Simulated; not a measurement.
# P2Bi2F11, a composed functional: a self-consistent calculation at fixed positions

Program: an electronic-structure code (development build), plane waves with its own PAW datasets. The cell is a crystal's, with a point defect. It was generated, and needn't be a real material.

## Input

Lengths are in Å, energies in eV and positions fractional. Keys for the starting density, mixing and convergence are left out.

```yaml
crystal:
  lattice:
    - [3.66547, 5.69454, 0.011412]
    - [3.770736, -5.764994, 0.022604]
    - [-0.024771, 0.005455, -5.459345]
  atoms:
    - { symbol: P, position: [0.21599, 0.762848, 0.585935] }
    - { symbol: P, position: [0.751379, 0.256675, 0.455059] }
    - { symbol: Bi, position: [0.521769, 0.014152, 0.019426] }
    - { symbol: Bi, position: [0.019787, 0.509046, 0.995059] }
    - { symbol: F, position: [0.439008, 0.567235, 0.883536] }
    - { symbol: F, position: [0.0452, 0.928829, 0.865612] }
    - { symbol: F, position: [0.592955, 0.422337, 0.186574] }
    - { symbol: F, position: [0.953955, 0.079767, 0.159261] }
    - { symbol: F, position: [0.703553, 0.923389, 0.743301] }
    - { symbol: F, position: [0.818065, 0.589571, 0.771615] }
    - { symbol: F, position: [0.929591, 0.690177, 0.260818] }
    - { symbol: F, position: [0.566697, 0.801485, 0.241262] }
    - { symbol: F, position: [0.189876, 0.423049, 0.255202] }
    - { symbol: F, position: [0.098015, 0.321742, 0.754526] }
    - { symbol: F, position: [0.410944, 0.169101, 0.775396] }
kpoints:
  mp_grid: { grid: [3, 3, 4], shift: [0.0, 0.5, 0.0] }
magnetization:
  spin_polarized: false
scf:
  occupations: { method: fermi_dirac, width: 0.0504 }
  lower_state_search: "off"
hamiltonian:
  pseudopotentials: { kind: paw }
  xc: { exchange: { b88: 0.89, slater: 0.11 }, correlation: pbe }
total_charge: 1
basis:
  ecutwfc: 420
```

## Result

- Free energy: -35148.6004 eV per cell, -2343.2400 eV per atom (its zero depends on the PAW datasets)
- Energy extrapolated to zero smearing: -35148.5678 eV per cell
- Valence electrons: 116
- k-points at the start of the run: 19
- Spin: not polarised

Electrons near each atom are the smooth valence density's integral over a sphere (radii in Å: P 1.39, Bi 1.40, F 0.96). The spheres may overlap, only waves up to 11 Å⁻¹ are summed, and the values aren't ionic charges.

| Atom | Electrons |
|---|---|
| P 1 | 3.45 |
| P 2 | 3.41 |
| Bi 3 | 12.74 |
| Bi 4 | 12.82 |
| F 5 | 6.43 |
| F 6 | 6.44 |
| F 7 | 6.46 |
| F 8 | 6.44 |
| F 9 | 6.53 |
| F 10 | 6.58 |
| F 11 | 6.55 |
| F 12 | 6.62 |
| F 13 | 6.58 |
| F 14 | 6.59 |
| F 15 | 6.61 |

Long-wave Fourier components of the smooth valence density, as its integral over the cell times exp(-iG·r), in electrons:

| h k l | d, Å | Re | Im |
|---|---|---|---|
| 0 1 0 | 6.291 | -5.64 | 3.16 |
| 1 0 0 | 6.185 | 4.80 | 5.85 |
| 1 -1 0 | 5.729 | -7.52 | 6.05 |
| 0 0 1 | 5.459 | 34.0 | 3.85 |
| 0 1 -1 | 4.141 | -2.39 | -5.49 |
| 1 0 -1 | 4.106 | -5.01 | -1.42 |
| 0 1 1 | 4.106 | 2.50 | 5.91 |
| 1 0 1 | 4.080 | 3.91 | -0.14 |
| 1 -1 1 | 3.956 | -0.35 | 3.15 |
| 1 -1 -1 | 3.949 | -10.9 | -0.66 |
| 1 1 0 | 3.717 | -23.0 | 7.52 |
| 1 -2 0 | 3.423 | -2.25 | 3.09 |
| 2 -1 0 | 3.372 | 9.24 | -1.51 |
| 0 2 0 | 3.145 | 20.0 | 1.29 |

This state isn't known to be the ground state.
